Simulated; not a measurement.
# PtMnSb, a composed functional: a self-consistent calculation at fixed positions

Program: an electronic-structure code (development build), plane waves with its own PAW datasets. The cell is strained, with displaced atoms. It was generated, and needn't be a real material.

## Input

Lengths are in Å, energies in eV and positions fractional. Keys for the starting density, mixing and convergence are left out.

```yaml
crystal:
  lattice:
    - [-0.03903, 3.081634, 3.034714]
    - [3.043615, -0.008182, 3.003866]
    - [3.031858, 3.039029, 0.003575]
  atoms:
    - { symbol: Pt, position: [0.243738, 0.247125, 0.258575], spin: 0.0 }
    - { symbol: Mn, position: [0.001588, 0.996579, 0.0001], spin: 4.5 }
    - { symbol: Sb, position: [0.523766, 0.499686, 0.502554], spin: 0.0 }
kpoints:
  mp_grid: { grid: [3, 3, 3], shift: [0, 0, 0] }
magnetization:
  spin_polarized: true
scf:
  occupations: { method: fermi_dirac }
hamiltonian:
  pseudopotentials: { kind: paw }
  xc: { preset: r2scan0, exx: 0.266 }
basis:
  ecutwfc: 500
```

## Result

The hybrid ran on the mesh above. Its free energy and density were then corrected to a 5×5×5 mesh, by adding the change that an r2SCAN run showed between the two meshes.

- Free energy: -22937.0750 eV per cell, -7645.6917 eV per atom (its zero depends on the PAW datasets)
- Valence electrons: 48
- k-points at the start of the run: 14
- Spin: collinear
- Total spin moment of the cell: about 4.3 μB

Electrons near each atom are the smooth valence density's integral over a sphere (radii in Å: Pt 1.40, Mn 1.40, Sb 1.40). The spheres may overlap, only waves up to 11 Å⁻¹ are summed, and the values aren't ionic charges. The spin moments are the program's own, from other spheres that don't overlap.

| Atom | Electrons | Spin moment, μB |
|---|---|---|
| Pt 1 | 17.44 | 0.14 |
| Mn 2 | 14.18 | 4.35 |
| Sb 3 | 13.31 | -0.04 |

Long-wave Fourier components of the smooth valence density, as its integral over the cell times exp(-iG·r), in electrons:

| h k l | d, Å | Re | Im |
|---|---|---|---|
| 1 0 0 | 3.561 | 1.88 | -11.2 |
| 0 1 0 | 3.513 | 1.50 | -12.2 |
| 1 1 1 | 3.501 | 1.36 | 14.1 |
| 0 0 1 | 3.495 | 0.61 | -12.2 |
| 1 0 1 | 3.064 | 8.22 | -1.43 |
| 0 1 1 | 3.057 | 8.33 | 0.49 |
| 1 1 0 | 3.017 | 8.22 | -1.82 |
| 1 -1 0 | 2.182 | 21.9 | -1.07 |
| 2 1 1 | 2.162 | 21.4 | -1.65 |
| 1 0 -1 | 2.157 | 21.6 | -0.25 |
| 1 1 2 | 2.146 | 21.4 | -1.41 |
| 1 2 1 | 2.138 | 21.4 | -0.60 |
| 0 1 -1 | 2.138 | 21.4 | 0.80 |
| 2 0 1 | 1.860 | 1.79 | 6.98 |

This state isn't known to be the ground state.
